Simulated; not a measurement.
# B4Ir4Ca2, PBE: a self-consistent calculation at fixed positions

Program: an electronic-structure code (development build), plane waves with its own PAW datasets. The cell is disordered. It was generated, and needn't be a real material.

## Input

Lengths are in Å, energies in eV and positions fractional. Keys for the starting density, mixing and convergence are left out.

```yaml
crystal:
  lattice:
    - [5.601707, -0.186922, 0.440193]
    - [-0.108083, 5.600525, -0.438899]
    - [-0.145582, 0.296381, 5.191292]
  atoms:
    - { symbol: B, position: [0.508536, 0.092539, 0.472303] }
    - { symbol: B, position: [0.4024, 0.85593, 0.929871] }
    - { symbol: B, position: [0.561442, 0.520706, 0.447893] }
    - { symbol: B, position: [0.890434, 0.605091, 0.546834] }
    - { symbol: Ir, position: [0.6837, 0.317071, 0.801228] }
    - { symbol: Ir, position: [0.236574, 0.511657, 0.739715] }
    - { symbol: Ir, position: [0.304169, 0.215511, 0.124518] }
    - { symbol: Ir, position: [0.847824, 0.272605, 0.271927] }
    - { symbol: Ca, position: [0.80115, 0.757032, 0.103308] }
    - { symbol: Ca, position: [0.084915, 0.014316, 0.652214] }
kpoints:
  mp_grid: { grid: [3, 3, 4], shift: [0.5, 0.5, 0.5] }
magnetization:
  spin_polarized: false
scf:
  occupations: { method: fermi_dirac }
  lower_state_search: "off"
hamiltonian:
  pseudopotentials: { kind: paw }
  xc: pbe
basis:
  ecutwfc: 420
```

## Result

- Free energy: -51993.6410 eV per cell, -5199.3641 eV per atom (its zero depends on the PAW datasets)
- Energy extrapolated to zero smearing: -51993.5336 eV per cell
- Valence electrons: 100
- k-points at the start of the run: 18
- Spin: not polarised

Electrons near each atom are the smooth valence density's integral over a sphere (radii in Å: B 1.15, Ir 1.40, Ca 1.40). The spheres may overlap, only waves up to 11 Å⁻¹ are summed, and the values aren't ionic charges.

| Atom | Electrons |
|---|---|
| B 1 | 2.47 |
| B 2 | 2.36 |
| B 3 | 2.59 |
| B 4 | 2.70 |
| Ir 5 | 15.96 |
| Ir 6 | 15.82 |
| Ir 7 | 15.84 |
| Ir 8 | 15.98 |
| Ca 9 | 8.63 |
| Ca 10 | 8.74 |

Long-wave Fourier components of the smooth valence density, as the integral over the cell of the density times exp(-iG·r), in electrons:

| h k l | d, Å | Re | Im |
|---|---|---|---|
| 0 1 0 | 5.608 | -11.5 | -30.7 |
| 1 0 0 | 5.606 | 3.84 | 1.70 |
| 0 0 1 | 5.195 | 8.71 | 5.70 |
| 1 -1 0 | 4.084 | 0.08 | -5.53 |
| 1 0 1 | 3.904 | 3.87 | -4.55 |
| 1 1 0 | 3.856 | 6.18 | 1.86 |
| 0 1 -1 | 3.845 | 7.25 | 7.49 |
| 0 1 1 | 3.778 | -6.77 | -14.7 |
| 1 0 -1 | 3.724 | -16.4 | 2.70 |
| 1 -1 1 | 3.287 | 4.96 | -10.3 |
| 1 -1 -1 | 3.139 | 6.81 | 0.48 |
| 1 1 1 | 3.126 | -22.6 | 19.4 |
| 1 1 -1 | 3.067 | 0.96 | -12.4 |
| 0 2 0 | 2.804 | -12.7 | 2.00 |

This state isn't known to be the ground state.
